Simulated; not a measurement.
# LaIr3B2, a composed functional: a self-consistent calculation at fixed positions

Program: an electronic-structure code (development build), plane waves with its own PAW datasets. The cell is strained, with displaced atoms. It was generated, and needn't be a real material.

## Input

Lengths are in Å, energies in eV and positions fractional. Keys for the starting density, mixing and convergence are left out.

```yaml
crystal:
  lattice:
    - [5.717472, 0.075943, -0.026005]
    - [-2.792967, 4.788045, 0.001873]
    - [-0.014619, -0.007224, 3.214994]
  atoms:
    - { symbol: La, position: [0.96596, 0.038927, 0.088799] }
    - { symbol: Ir, position: [0.504011, 0.981181, 0.472269] }
    - { symbol: Ir, position: [0.468549, 0.499423, 0.504399] }
    - { symbol: Ir, position: [0.013645, 0.521818, 0.560499] }
    - { symbol: B, position: [0.360012, 0.671121, 0.950336] }
    - { symbol: B, position: [0.615865, 0.293665, 0.041293] }
kpoints:
  mp_grid: { grid: [4, 4, 6], shift: [0.0, 0.5, 0.0] }
magnetization:
  spin_polarized: false
scf:
  occupations: { method: fermi_dirac }
  lower_state_search: "off"
hamiltonian:
  pseudopotentials: { kind: paw }
  xc:
    exchange: { pbe: { weight: 1.0, kappa: 0.985, mu: 0.2537 } }
    correlation: pbe
basis:
  ecutwfc: 420
```

## Result

- Free energy: -42585.7066 eV per cell, -7097.6178 eV per atom (its zero depends on the PAW datasets)
- Energy extrapolated to zero smearing: -42585.6606 eV per cell
- Valence electrons: 68
- k-points at the start of the run: 48
- Spin: not polarised

Electrons near each atom are the smooth valence density's integral over a sphere (radii in Å: La 1.40, Ir 1.40, B 1.15). The spheres may overlap, only waves up to 11 Å⁻¹ are summed, and the values aren't ionic charges.

| Atom | Electrons |
|---|---|
| La 1 | 8.41 |
| Ir 2 | 16.39 |
| Ir 3 | 16.34 |
| Ir 4 | 16.03 |
| B 5 | 3.36 |
| B 6 | 2.84 |

Long-wave Fourier components of the smooth valence density, as its integral over the cell times exp(-iG·r), in electrons:

| h k l | d, Å | Re | Im |
|---|---|---|---|
| 1 0 0 | 4.977 | -9.52 | -2.23 |
| 1 -1 0 | 4.861 | -9.13 | 7.23 |
| 0 1 0 | 4.825 | -8.32 | 1.50 |
| 0 0 1 | 3.215 | -24.1 | 0.07 |
| 2 -1 0 | 2.858 | -3.87 | -2.53 |
| 1 1 0 | 2.836 | -3.67 | 3.40 |
| 1 -2 0 | 2.771 | -4.13 | 4.18 |
| 1 0 -1 | 2.713 | 9.25 | -0.19 |
| 1 -1 -1 | 2.688 | 9.22 | 1.77 |
| 1 0 1 | 2.688 | 11.6 | 5.58 |
| 0 1 -1 | 2.681 | 11.5 | 4.00 |
| 1 -1 1 | 2.675 | 10.2 | -4.38 |
| 0 1 1 | 2.670 | 8.79 | -9.65 |
| 2 0 0 | 2.488 | 25.6 | 2.41 |

This state isn't known to be the ground state.
